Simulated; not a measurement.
# TiPt3, PBEsol: a self-consistent calculation at fixed positions

Program: an electronic-structure code (development build), plane waves with its own PAW datasets. The cell is a known structure type with other elements put in, at an estimated volume. It was generated, and needn't be a real material.

## Input

Lengths are in Å, energies in eV and positions fractional. Keys for the starting density, mixing and convergence are left out.

```yaml
crystal:
  lattice:
    - [3.856753, 0.0, 0.0]
    - [0.0, 3.856753, 0.0]
    - [0.0, 0.0, 3.856753]
  atoms:
    - { symbol: Ti, position: [0.0, 0.0, 0.0] }
    - { symbol: Pt, position: [0.0, 0.5, 0.5] }
    - { symbol: Pt, position: [0.5, 0.0, 0.5] }
    - { symbol: Pt, position: [0.5, 0.5, 0.0] }
kpoints:
  mp_grid: { grid: [5, 5, 5], shift: [0.5, 0.5, 0.5] }
magnetization:
  spin_polarized: false
scf:
  occupations: { method: fermi_dirac, width: 0.0348 }
  lower_state_search: "off"
hamiltonian:
  pseudopotentials: { kind: paw }
  xc: pbesol
basis:
  ecutwfc: 420
```

## Result

- Free energy: -39628.8396 eV per cell, -9907.2099 eV per atom (its zero depends on the PAW datasets)
- Energy extrapolated to zero smearing: -39628.8360 eV per cell
- Valence electrons: 66
- k-points at the start of the run: 10
- Spin: not polarised

Electrons near each atom are the smooth valence density's integral over a sphere (radii in Å: Ti 1.40, Pt 1.40). The spheres may overlap, only waves up to 11 Å⁻¹ are summed, and the values aren't ionic charges.

| Atom | Electrons |
|---|---|
| Ti 1 | 11.16 |
| Pt 2 | 17.29 |
| Pt 3 | 17.29 |
| Pt 4 | 17.29 |

Long-wave Fourier components of the smooth valence density, as its integral over the cell times exp(-iG·r), in electrons:

| h k l | d, Å | Re | Im |
|---|---|---|---|
| 0 0 1 | 3.857 | -4.49 | 0.00 |
| 0 1 0 | 3.857 | -4.49 | 0.00 |
| 1 0 0 | 3.857 | -4.49 | 0.00 |
| 0 1 1 | 2.727 | -3.18 | 0.00 |
| 0 1 -1 | 2.727 | -3.18 | 0.00 |
| 1 0 1 | 2.727 | -3.18 | 0.00 |
| 1 0 -1 | 2.727 | -3.18 | 0.00 |
| 1 1 0 | 2.727 | -3.18 | 0.00 |
| 1 -1 0 | 2.727 | -3.18 | 0.00 |
| 1 1 1 | 2.227 | 28.1 | 0.00 |
| 1 1 -1 | 2.227 | 28.1 | 0.00 |
| 1 -1 1 | 2.227 | 28.1 | 0.00 |
| 1 -1 -1 | 2.227 | 28.1 | 0.00 |
| 0 0 2 | 1.928 | 22.3 | 0.00 |

This state isn't known to be the ground state.
